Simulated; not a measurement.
# As4Nb5Pt4, PBE: a self-consistent calculation at fixed positions

Program: an electronic-structure code (development build), plane waves with its own PAW datasets. The cell is disordered. It was generated, and needn't be a real material.

## Input

Lengths are in Å, energies in eV and positions fractional. Keys for the starting density, mixing and convergence are left out.

```yaml
crystal:
  lattice:
    - [7.101068, -0.780335, -0.162011]
    - [0.348195, 5.631211, -1.039774]
    - [1.216027, -0.475381, 5.376245]
  atoms:
    - { symbol: As, position: [0.125714, 0.838862, 0.911604] }
    - { symbol: As, position: [0.787287, 0.539099, 0.378358] }
    - { symbol: As, position: [0.220457, 0.139406, 0.204383] }
    - { symbol: As, position: [0.459734, 0.906674, 0.22339] }
    - { symbol: Nb, position: [0.807367, 0.926502, 0.221577] }
    - { symbol: Nb, position: [0.304522, 0.177631, 0.638426] }
    - { symbol: Nb, position: [0.704582, 0.557883, 0.846171] }
    - { symbol: Nb, position: [0.324364, 0.51647, 0.07237] }
    - { symbol: Pt, position: [0.958979, 0.251886, 0.540112] }
    - { symbol: Pt, position: [0.718248, 0.978228, 0.723893] }
    - { symbol: Pt, position: [0.988579, 0.358233, 0.98648] }
    - { symbol: Pt, position: [0.599424, 0.262688, 0.14383] }
    - { symbol: Nb, position: [0.070368, 0.797823, 0.471458] }
kpoints:
  mp_grid: { grid: [3, 3, 4], shift: [0.5, 0.0, 0.0] }
magnetization:
  spin_polarized: false
scf:
  occupations: { method: fermi_dirac }
  lower_state_search: "off"
hamiltonian:
  pseudopotentials: { kind: paw }
  xc: pbe
basis:
  ecutwfc: 420
```

## Result

- Free energy: -92272.2656 eV per cell, -7097.8666 eV per atom (its zero depends on the PAW datasets)
- Energy extrapolated to zero smearing: -92272.0840 eV per cell
- Valence electrons: 197
- k-points at the start of the run: 19
- Spin: not polarised

Electrons near each atom are the smooth valence density's integral over a sphere (radii in Å: As 1.40, Nb 1.40, Pt 1.40). The spheres may overlap, only waves up to 11 Å⁻¹ are summed, and the values aren't ionic charges.

| Atom | Electrons |
|---|---|
| As 1 | 14.54 |
| As 2 | 14.89 |
| As 3 | 15.07 |
| As 4 | 14.98 |
| Nb 5 | 11.83 |
| Nb 6 | 11.54 |
| Nb 7 | 11.65 |
| Nb 8 | 11.83 |
| Pt 9 | 17.68 |
| Pt 10 | 17.29 |
| Pt 11 | 17.42 |
| Pt 12 | 17.57 |
| Nb 13 | 11.71 |

Long-wave Fourier components of the smooth valence density, as its integral over the cell times exp(-iG·r), in electrons:

| h k l | d, Å | Re | Im |
|---|---|---|---|
| 1 0 0 | 6.992 | 19.7 | 13.3 |
| 0 1 0 | 5.559 | 14.5 | -18.8 |
| 0 0 1 | 5.251 | 14.9 | -19.2 |
| 1 0 1 | 4.676 | -19.7 | 4.86 |
| 0 1 -1 | 4.388 | -6.72 | -0.23 |
| 1 1 0 | 4.370 | -9.27 | -13.9 |
| 1 -1 0 | 4.333 | -3.85 | -8.30 |
| 1 -1 1 | 4.021 | -18.4 | 7.10 |
| 1 0 -1 | 3.843 | -5.81 | -25.1 |
| 2 0 0 | 3.496 | -13.5 | -7.13 |
| 1 1 -1 | 3.473 | 13.9 | 4.03 |
| 0 1 1 | 3.423 | -12.7 | -1.33 |
| 1 1 1 | 3.255 | 2.22 | 13.0 |
| 2 0 1 | 3.226 | 12.3 | -22.0 |

This state isn't known to be the ground state.
